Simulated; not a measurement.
# Be2F6Rb2, a composed functional: a self-consistent calculation at fixed positions

Program: an electronic-structure code (development build), plane waves with its own PAW datasets. The cell is a known structure type with other elements put in, then strained and with its atoms displaced. It was generated, and needn't be a real material.

## Input

Lengths are in Å, energies in eV and positions fractional. Keys for the starting density, mixing and convergence are left out.

```yaml
crystal:
  lattice:
    - [-3.027103, 3.00533, 4.023737]
    - [3.028119, -3.014548, 4.031419]
    - [3.048064, 3.035509, -4.030656]
  atoms:
    - { symbol: Be, position: [0.491928, 0.978273, 0.504916] }
    - { symbol: Be, position: [0.0573, 0.532947, 0.526566] }
    - { symbol: F, position: [0.721167, 0.216796, 0.475199] }
    - { symbol: F, position: [0.208367, 0.728602, 0.445754] }
    - { symbol: Rb, position: [0.290286, 0.280382, 0.039154] }
    - { symbol: Rb, position: [0.747075, 0.743927, 0.00349] }
    - { symbol: F, position: [0.754346, 0.259264, 0.980862] }
    - { symbol: F, position: [0.233263, 0.239132, 0.486949] }
    - { symbol: F, position: [0.226759, 0.758894, 0.038943] }
    - { symbol: F, position: [0.751381, 0.7487, 0.527193] }
kpoints:
  mp_grid: { grid: [4, 4, 4], shift: [0.5, 0.5, 0.5] }
magnetization:
  spin_polarized: false
scf:
  occupations: { method: fermi_dirac, width: 0.054 }
  lower_state_search: "off"
hamiltonian:
  pseudopotentials: { kind: paw }
  xc: { exchange: pbe, correlation: pbe }
basis:
  ecutwfc: 420
```

## Result

- Free energy: -11578.4024 eV per cell, -1157.8402 eV per atom (its zero depends on the PAW datasets)
- Energy extrapolated to zero smearing: -11578.4024 eV per cell
- Valence electrons: 64
- k-points at the start of the run: 32
- Spin: not polarised

Electrons near each atom are the smooth valence density's integral over a sphere (radii in Å: Be 1.31, F 0.96, Rb 1.40). The spheres may overlap, only waves up to 11 Å⁻¹ are summed, and the values aren't ionic charges.

| Atom | Electrons |
|---|---|
| Be 1 | 1.42 |
| Be 2 | 1.35 |
| F 3 | 6.65 |
| F 4 | 6.70 |
| Rb 5 | 7.48 |
| Rb 6 | 7.49 |
| F 7 | 6.66 |
| F 8 | 6.65 |
| F 9 | 6.66 |
| F 10 | 6.66 |

Long-wave Fourier components of the smooth valence density, as its integral over the cell times exp(-iG·r), in electrons:

| h k l | d, Å | Re | Im |
|---|---|---|---|
| 0 1 0 | 4.851 | -0.55 | 0.36 |
| 1 0 -1 | 4.850 | 4.78 | 0.61 |
| 0 1 -1 | 4.838 | -2.87 | 0.12 |
| 1 0 0 | 4.827 | 0.55 | 0.24 |
| 0 0 1 | 4.299 | -1.98 | -4.75 |
| 1 -1 0 | 4.269 | -1.97 | -2.24 |
| 1 1 -1 | 4.028 | 2.02 | 1.11 |
| 1 -1 -1 | 3.038 | -1.75 | -3.97 |
| 1 -1 1 | 3.020 | -2.76 | 1.39 |
| 1 1 -2 | 2.941 | 1.24 | -2.28 |
| 1 1 0 | 2.937 | 1.94 | 4.92 |
| 0 2 -1 | 2.932 | 2.27 | 3.05 |
| 2 0 -1 | 2.927 | 3.01 | 2.77 |
| 1 0 -2 | 2.579 | 1.59 | 0.97 |

This state isn't known to be the ground state.
